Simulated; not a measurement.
# P4Cu2Y2, a composed functional: a self-consistent calculation at fixed positions

Program: an electronic-structure code (development build), plane waves with its own PAW datasets. The cell matches entry 1531280 of the Crystallography Open Database, at 1.028 times its volume per atom.

## Input

Lengths are in Å, energies in eV and positions fractional. Keys for the starting density, mixing and convergence are left out.

```yaml
crystal:
  lattice:
    - [2.669098, 2.697912, 0.0]
    - [2.669098, -2.697912, 0.0]
    - [0.0, 0.0, -9.78207]
  atoms:
    - { symbol: P, position: [0.25, 0.25, 0.0] }
    - { symbol: P, position: [0.75, 0.75, 0.0] }
    - { symbol: Cu, position: [0.25, 0.25, 0.5] }
    - { symbol: Cu, position: [0.75, 0.75, 0.5] }
    - { symbol: "Y", position: [0.25, 0.75, 0.76584] }
    - { symbol: "Y", position: [0.75, 0.25, 0.23416] }
    - { symbol: P, position: [0.25, 0.75, 0.3414] }
    - { symbol: P, position: [0.75, 0.25, 0.6586] }
kpoints:
  mp_grid: { grid: [5, 5, 2], shift: [0.0, 0.0, 0.5] }
magnetization:
  spin_polarized: false
scf:
  occupations: { method: fermi_dirac }
  lower_state_search: "off"
hamiltonian:
  pseudopotentials: { kind: paw }
  xc: { exchange: pbe, correlation: none }
basis:
  ecutwfc: 420
```

## Result

- Free energy: -23728.4996 eV per cell, -2966.0625 eV per atom (its zero depends on the PAW datasets)
- Energy extrapolated to zero smearing: -23728.4581 eV per cell
- Valence electrons: 80
- k-points at the start of the run: 9
- Spin: not polarised

Electrons near each atom are the smooth valence density's integral over a sphere (radii in Å: P 1.39, Cu 1.40, Y 1.40). The spheres may overlap, only waves up to 11 Å⁻¹ are summed, and the values aren't ionic charges.

| Atom | Electrons |
|---|---|
| P 1 | 4.41 |
| P 2 | 4.41 |
| Cu 3 | 18.80 |
| Cu 4 | 18.80 |
| Y 5 | 8.91 |
| Y 6 | 8.91 |
| P 7 | 4.74 |
| P 8 | 4.74 |

Long-wave Fourier components of the smooth valence density, as its integral over the cell times exp(-iG·r), in electrons:

| h k l | d, Å | Re | Im |
|---|---|---|---|
| 0 0 1 | 9.782 | -30.7 | 0.00 |
| 0 0 2 | 4.891 | 22.4 | 0.00 |
| 0 1 1 | 3.538 | -8.17 | 0.00 |
| 0 1 -1 | 3.538 | 8.17 | 0.00 |
| 1 0 1 | 3.538 | 8.17 | 0.00 |
| 1 0 -1 | 3.538 | -8.17 | 0.00 |
| 0 0 3 | 3.261 | -25.2 | 0.00 |
| 0 1 2 | 2.998 | -5.40 | 0.00 |
| 0 1 -2 | 2.998 | 5.40 | 0.00 |
| 1 0 2 | 2.998 | 5.40 | 0.00 |
| 1 0 -2 | 2.998 | -5.40 | 0.00 |
| 1 -1 0 | 2.698 | 18.5 | 0.00 |
| 1 1 0 | 2.669 | -18.5 | 0.00 |
| 1 -1 1 | 2.601 | -24.1 | 0.00 |

This state isn't known to be the ground state.
